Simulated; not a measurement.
# ScMn4Al8, PBE: a self-consistent calculation at fixed positions

Program: an electronic-structure code (development build), plane waves with its own PAW datasets. The cell is strained, with displaced atoms. It was generated, and needn't be a real material.

## Input

Lengths are in Å, energies in eV and positions fractional. Keys for the starting density, mixing and convergence are left out.

```yaml
crystal:
  lattice:
    - [0.018875, 0.038929, 5.113521]
    - [4.432004, -4.436661, 2.539385]
    - [4.465277, 4.488809, -2.506677]
  atoms:
    - { symbol: Sc, position: [0.02636, 0.985648, 0.029873] }
    - { symbol: Mn, position: [0.464772, 0.02829, 0.472228] }
    - { symbol: Mn, position: [0.492881, 0.507879, 0.966536] }
    - { symbol: Mn, position: [0.9848, 0.002014, 0.497527] }
    - { symbol: Mn, position: [0.996906, 0.479981, 0.991072] }
    - { symbol: Al, position: [0.507562, 0.801706, 0.799611] }
    - { symbol: Al, position: [0.276753, 0.21051, 0.778425] }
    - { symbol: Al, position: [0.489138, 0.216855, 0.208825] }
    - { symbol: Al, position: [0.739025, 0.777676, 0.218696] }
    - { symbol: Al, position: [0.035925, 0.320346, 0.330236] }
    - { symbol: Al, position: [0.356593, 0.659439, 0.315284] }
    - { symbol: Al, position: [0.010304, 0.651786, 0.670825] }
    - { symbol: Al, position: [0.670346, 0.3389, 0.679251] }
kpoints:
  mp_grid: { grid: [4, 3, 3], shift: [0.5, 0.5, 0.0] }
magnetization:
  spin_polarized: false
scf:
  occupations: { method: fermi_dirac }
  lower_state_search: "off"
hamiltonian:
  pseudopotentials: { kind: paw }
  xc: pbe
basis:
  ecutwfc: 420
```

## Result

- Free energy: -22033.7475 eV per cell, -1694.9037 eV per atom (its zero depends on the PAW datasets)
- Energy extrapolated to zero smearing: -22033.5726 eV per cell
- Valence electrons: 95
- k-points at the start of the run: 18
- Spin: not polarised

Electrons near each atom are the smooth valence density's integral over a sphere (radii in Å: Sc 1.40, Mn 1.40, Al 1.40). The spheres may overlap, only waves up to 11 Å⁻¹ are summed, and the values aren't ionic charges.

| Atom | Electrons |
|---|---|
| Sc 1 | 9.49 |
| Mn 2 | 14.80 |
| Mn 3 | 14.80 |
| Mn 4 | 14.65 |
| Mn 5 | 14.81 |
| Al 6 | 2.28 |
| Al 7 | 2.39 |
| Al 8 | 2.38 |
| Al 9 | 2.32 |
| Al 10 | 2.29 |
| Al 11 | 2.11 |
| Al 12 | 2.11 |
| Al 13 | 2.24 |

Long-wave Fourier components of the smooth valence density, as its integral over the cell times exp(-iG·r), in electrons:

| h k l | d, Å | Re | Im |
|---|---|---|---|
| 0 0 1 | 6.351 | 7.44 | -0.78 |
| 0 1 0 | 6.278 | 6.98 | -3.05 |
| 0 1 -1 | 4.482 | -39.9 | 9.58 |
| 1 0 0 | 4.470 | 6.42 | -3.61 |
| 0 1 1 | 4.448 | -40.0 | -4.84 |
| 1 1 0 | 4.447 | 5.69 | -2.08 |
| 1 0 -1 | 4.419 | 6.57 | 1.41 |
| 1 1 -1 | 4.413 | 5.91 | -5.40 |
| 1 0 1 | 3.187 | 5.13 | -1.16 |
| 0 0 2 | 3.176 | 43.7 | 7.33 |
| 1 1 1 | 3.172 | 5.99 | -0.36 |
| 1 -1 0 | 3.158 | 7.08 | -2.51 |
| 0 2 0 | 3.139 | 44.8 | -1.33 |
| 1 1 -2 | 3.135 | 5.25 | 1.05 |

This state isn't known to be the ground state.
